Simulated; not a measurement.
# PrTlGa3, PBE: a self-consistent calculation at fixed positions

Program: an electronic-structure code (development build), plane waves with its own PAW datasets. The cell is a known structure type with other elements put in, then strained and with its atoms displaced. It was generated, and needn't be a real material.

## Input

Lengths are in Å, energies in eV and positions fractional. Keys for the starting density, mixing and convergence are left out.

```yaml
crystal:
  lattice:
    - [-0.051589, 4.446381, 0.035436]
    - [4.365563, -0.051589, -0.01253]
    - [2.172599, 2.153245, -5.290859]
  atoms:
    - { symbol: Pr, position: [0.117432, 0.1149, 0.764636] }
    - { symbol: Tl, position: [0.561984, 0.555619, 0.017755] }
    - { symbol: Ga, position: [0.882559, 0.397427, 0.245035] }
    - { symbol: Ga, position: [0.418708, 0.913515, 0.173916] }
    - { symbol: Ga, position: [0.736416, 0.754426, 0.518211] }
kpoints:
  mp_grid: { grid: [5, 5, 4], shift: [0.5, 0.5, 0.0] }
magnetization:
  spin_polarized: false
scf:
  occupations: { method: fermi_dirac, width: 0.0948 }
  lower_state_search: "off"
hamiltonian:
  pseudopotentials: { kind: paw }
  xc: pbe
basis:
  ecutwfc: 420
```

## Result

- Free energy: -29724.7019 eV per cell, -5944.9404 eV per atom (its zero depends on the PAW datasets)
- Energy extrapolated to zero smearing: -29724.4709 eV per cell
- Valence electrons: 65
- k-points at the start of the run: 51
- Spin: not polarised

Electrons near each atom are the smooth valence density's integral over a sphere (radii in Å: Pr 1.40, Tl 1.40, Ga 1.40). The spheres may overlap, only waves up to 11 Å⁻¹ are summed, and the values aren't ionic charges.

| Atom | Electrons |
|---|---|
| Pr 1 | 10.46 |
| Tl 2 | 12.02 |
| Ga 3 | 12.37 |
| Ga 4 | 12.60 |
| Ga 5 | 12.06 |

Long-wave Fourier components of the smooth valence density, as its integral over the cell times exp(-iG·r), in electrons:

| h k l | d, Å | Re | Im |
|---|---|---|---|
| 0 0 1 | 5.302 | 5.46 | -11.7 |
| 1 0 0 | 4.123 | -4.72 | 10.5 |
| 1 0 1 | 4.076 | -3.80 | -2.59 |
| 0 1 1 | 4.044 | -1.40 | 1.71 |
| 0 1 0 | 4.028 | -1.59 | 7.49 |
| 1 -1 0 | 3.151 | 3.83 | 0.10 |
| 1 1 1 | 3.079 | 1.24 | -3.91 |
| 1 0 -1 | 2.789 | -12.7 | -12.9 |
| 0 1 2 | 2.754 | -0.08 | 12.7 |
| 1 0 2 | 2.745 | -11.9 | 18.4 |
| 0 1 -1 | 2.739 | -3.68 | -9.52 |
| 1 -1 -1 | 2.728 | -5.49 | -22.4 |
| 1 -1 1 | 2.691 | -6.72 | 19.9 |
| 1 1 0 | 2.671 | -9.25 | -24.9 |

This state isn't known to be the ground state.
